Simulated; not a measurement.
# Sb2Cd2S6, a composed functional: a self-consistent calculation at fixed positions

Program: an electronic-structure code (development build), plane waves with its own PAW datasets. The cell is a known structure type with other elements put in, then strained and with its atoms displaced. It was generated, and needn't be a real material.

## Input

Lengths are in Å, energies in eV and positions fractional. Keys for the starting density, mixing and convergence are left out.

```yaml
crystal:
  lattice:
    - [0.003915, 3.84647, 0.008247]
    - [6.399136, -1.916793, -0.016057]
    - [0.203003, -0.020079, -9.553239]
  atoms:
    - { symbol: Sb, position: [0.319486, 0.599534, 0.327044] }
    - { symbol: Sb, position: [0.7202, 0.438979, 0.70057] }
    - { symbol: Cd, position: [0.020291, 0.988243, 0.98633] }
    - { symbol: Cd, position: [0.957998, 0.982371, 0.519306] }
    - { symbol: S, position: [0.25686, 0.755244, 0.930588] }
    - { symbol: S, position: [0.654036, 0.253943, 0.054746] }
    - { symbol: S, position: [0.395108, 0.705927, 0.515857] }
    - { symbol: S, position: [0.673907, 0.261465, 0.451684] }
    - { symbol: S, position: [0.921022, 0.835741, 0.277675] }
    - { symbol: S, position: [0.128742, 0.230406, 0.732633] }
kpoints:
  mp_grid: { grid: [5, 3, 2], shift: [0.0, 0.5, 0.0] }
magnetization:
  spin_polarized: false
scf:
  occupations: { method: fermi_dirac }
  lower_state_search: "off"
hamiltonian:
  pseudopotentials: { kind: paw }
  xc: { exchange: { b88: 0.22, pbe: 0.78 }, correlation: lyp }
basis:
  ecutwfc: 420
```

## Result

- Free energy: -34900.0937 eV per cell, -3490.0094 eV per atom (its zero depends on the PAW datasets)
- Energy extrapolated to zero smearing: -34899.9915 eV per cell
- Valence electrons: 106
- k-points at the start of the run: 16
- Spin: not polarised

Electrons near each atom are the smooth valence density's integral over a sphere (radii in Å: Sb 1.40, Cd 1.40, S 1.32). The spheres may overlap, only waves up to 11 Å⁻¹ are summed, and the values aren't ionic charges.

| Atom | Electrons |
|---|---|
| Sb 1 | 13.61 |
| Sb 2 | 13.10 |
| Cd 3 | 18.98 |
| Cd 4 | 18.85 |
| S 5 | 5.38 |
| S 6 | 5.03 |
| S 7 | 6.01 |
| S 8 | 5.30 |
| S 9 | 5.45 |
| S 10 | 5.55 |

Long-wave Fourier components of the smooth valence density, as its integral over the cell times exp(-iG·r), in electrons:

| h k l | d, Å | Re | Im |
|---|---|---|---|
| 0 0 1 | 9.553 | -12.7 | 4.21 |
| 0 1 0 | 6.399 | 14.8 | 5.17 |
| 0 1 1 | 5.374 | 22.7 | -3.01 |
| 0 1 -1 | 5.261 | -3.99 | -2.72 |
| 0 0 2 | 4.776 | 22.4 | 4.46 |
| 0 1 2 | 3.871 | 28.0 | 1.46 |
| 0 1 -2 | 3.786 | 50.2 | 4.60 |
| 1 0 0 | 3.686 | 22.4 | 2.14 |
| 1 -1 0 | 3.682 | 21.0 | -0.94 |
| 1 -1 -1 | 3.448 | -13.6 | -12.6 |
| 1 0 1 | 3.442 | -5.80 | -0.61 |
| 1 0 -1 | 3.436 | 14.4 | -10.7 |
| 1 -1 1 | 3.423 | 11.6 | -6.90 |
| 0 2 0 | 3.200 | 21.5 | 3.80 |

This state isn't known to be the ground state.
